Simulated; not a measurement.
# FeP, PBE +U: a self-consistent calculation at fixed positions

Program: an electronic-structure code (development build), plane waves with its own PAW datasets. The cell is a known structure type with other elements put in, at an estimated volume. It was generated, and needn't be a real material.

## Input

Lengths are in Å, energies in eV and positions fractional. Keys for the starting density, mixing and convergence are left out.

```yaml
crystal:
  lattice:
    - [0.0, 2.71972625, 2.71972625]
    - [2.71972625, 0.0, 2.71972625]
    - [2.71972625, 2.71972625, 0.0]
  atoms:
    - { symbol: Fe, position: [0.0, 0.0, 0.0], spin: 5.0 }
    - { symbol: P, position: [0.25, 0.25, 0.25] }
kpoints:
  mp_grid: { grid: [6, 6, 6], shift: [0.0, 0.0, 0.0] }
magnetization:
  spin_polarized: true
scf:
  occupations: { method: fermi_dirac }
hamiltonian:
  pseudopotentials: { kind: paw }
  xc: pbe
  hubbard:
    projectors: all-electron-ortho-atomic
    sites: [{ species: Fe, l: d, u_eff: 3.77 }]
basis:
  ecutwfc: 420
```

## Result

- Free energy: -5233.6183 eV per cell, -2616.8091 eV per atom (its zero depends on the PAW datasets)
- Energy extrapolated to zero smearing: -5233.6068 eV per cell
- Valence electrons: 21
- k-points at the start of the run: 112 (the crystal's symmetry wasn't imposed)
- Spin: collinear
- Total spin moment of the cell: about 3.0 μB

Electrons near each atom are the smooth valence density's integral over a sphere (radii in Å: Fe 1.40, P 1.39). The spheres may overlap, only waves up to 11 Å⁻¹ are summed, and the values aren't ionic charges. The spin moments are the program's own, from other spheres that don't overlap.

| Atom | Electrons | Spin moment, μB |
|---|---|---|
| Fe 1 | 15.46 | 3.08 |
| P 2 | 4.63 | -0.25 |

Eigenvalues of the Hubbard occupation matrices (spin up; spin down):

- Fe 1 3d: 0.95 0.96 0.96 0.98 0.99; 0.05 0.13 0.21 0.21 0.96

Long-wave Fourier components of the smooth valence density, as the integral over the cell of the density times exp(-iG·r), in electrons:

| h k l | d, Å | Re | Im |
|---|---|---|---|
| 0 0 1 | 3.140 | 11.6 | -1.98 |
| 0 1 0 | 3.140 | 11.6 | -1.98 |
| 1 0 0 | 3.140 | 11.6 | -1.98 |
| 1 1 1 | 3.140 | 11.6 | 1.98 |
| 0 1 1 | 2.720 | 9.40 | 0.00 |
| 1 0 1 | 2.720 | 9.26 | 0.00 |
| 1 1 0 | 2.720 | 9.26 | 0.00 |
| 1 2 1 | 1.923 | 8.36 | 0.00 |
| 2 1 1 | 1.923 | 8.16 | 0.00 |
| 0 1 -1 | 1.923 | 8.16 | 0.00 |
| 1 0 -1 | 1.923 | 8.36 | 0.00 |
| 1 1 2 | 1.923 | 8.36 | 0.00 |
| 1 -1 0 | 1.923 | 8.35 | 0.00 |
| 1 1 -1 | 1.640 | 6.66 | 0.14 |

This state isn't known to be the ground state.
